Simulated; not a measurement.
# ScB2Co3, PBE: a self-consistent calculation at fixed positions

Program: an electronic-structure code (development build), plane waves with its own PAW datasets. The cell matches entry 1510622 of the Crystallography Open Database, at 1.021 times its volume per atom.

## Input

Lengths are in Å, energies in eV and positions fractional. Keys for the starting density, mixing and convergence are left out.

```yaml
crystal:
  lattice:
    - [4.897409, 0.0, 0.0]
    - [-2.448705, 4.241283, 0.0]
    - [0.0, 0.0, 3.017586]
  atoms:
    - { symbol: Sc, position: [0.0, 0.0, 0.0] }
    - { symbol: B, position: [0.3333, 0.6667, 0.0] }
    - { symbol: B, position: [0.6666, 0.3333, 0.0] }
    - { symbol: Co, position: [0.5, 0.0, 0.5] }
    - { symbol: Co, position: [0.5, 0.5, 0.5] }
    - { symbol: Co, position: [0.0, 0.5, 0.5] }
kpoints:
  mp_grid: { grid: [4, 4, 6], shift: [0.0, 0.0, 0.5] }
magnetization:
  spin_polarized: false
scf:
  occupations: { method: fermi_dirac }
  lower_state_search: "off"
hamiltonian:
  pseudopotentials: { kind: paw }
  xc: pbe
basis:
  ecutwfc: 420
```

## Result

- Free energy: -17829.4126 eV per cell, -2971.5688 eV per atom (its zero depends on the PAW datasets)
- Energy extrapolated to zero smearing: -17829.3488 eV per cell
- Valence electrons: 68
- k-points at the start of the run: 21
- Spin: not polarised

Electrons near each atom are the smooth valence density's integral over a sphere (radii in Å: Sc 1.40, B 1.15, Co 1.39). The spheres may overlap, only waves up to 11 Å⁻¹ are summed, and the values aren't ionic charges.

| Atom | Electrons |
|---|---|
| Sc 1 | 9.51 |
| B 2 | 3.11 |
| B 3 | 3.11 |
| Co 4 | 17.48 |
| Co 5 | 17.48 |
| Co 6 | 17.48 |

Long-wave Fourier components of the smooth valence density, as its integral over the cell times exp(-iG·r), in electrons:

| h k l | d, Å | Re | Im |
|---|---|---|---|
| 0 1 0 | 4.241 | -8.46 | 0.00 |
| 1 0 0 | 4.241 | -8.46 | 0.00 |
| 1 -1 0 | 4.241 | -8.46 | 0.00 |
| 0 0 1 | 3.018 | -28.9 | 0.00 |
| 0 1 1 | 2.459 | 15.5 | 0.00 |
| 0 1 -1 | 2.459 | 15.5 | 0.00 |
| 1 0 1 | 2.459 | 15.5 | 0.00 |
| 1 0 -1 | 2.459 | 15.5 | 0.00 |
| 1 -1 1 | 2.459 | 15.5 | 0.00 |
| 1 -1 -1 | 2.459 | 15.5 | 0.00 |
| 1 1 0 | 2.449 | -4.23 | 0.00 |
| 1 -2 0 | 2.449 | -4.23 | 0.00 |
| 2 -1 0 | 2.449 | -4.23 | 0.00 |
| 0 2 0 | 2.121 | 33.7 | 0.00 |

This state isn't known to be the ground state.
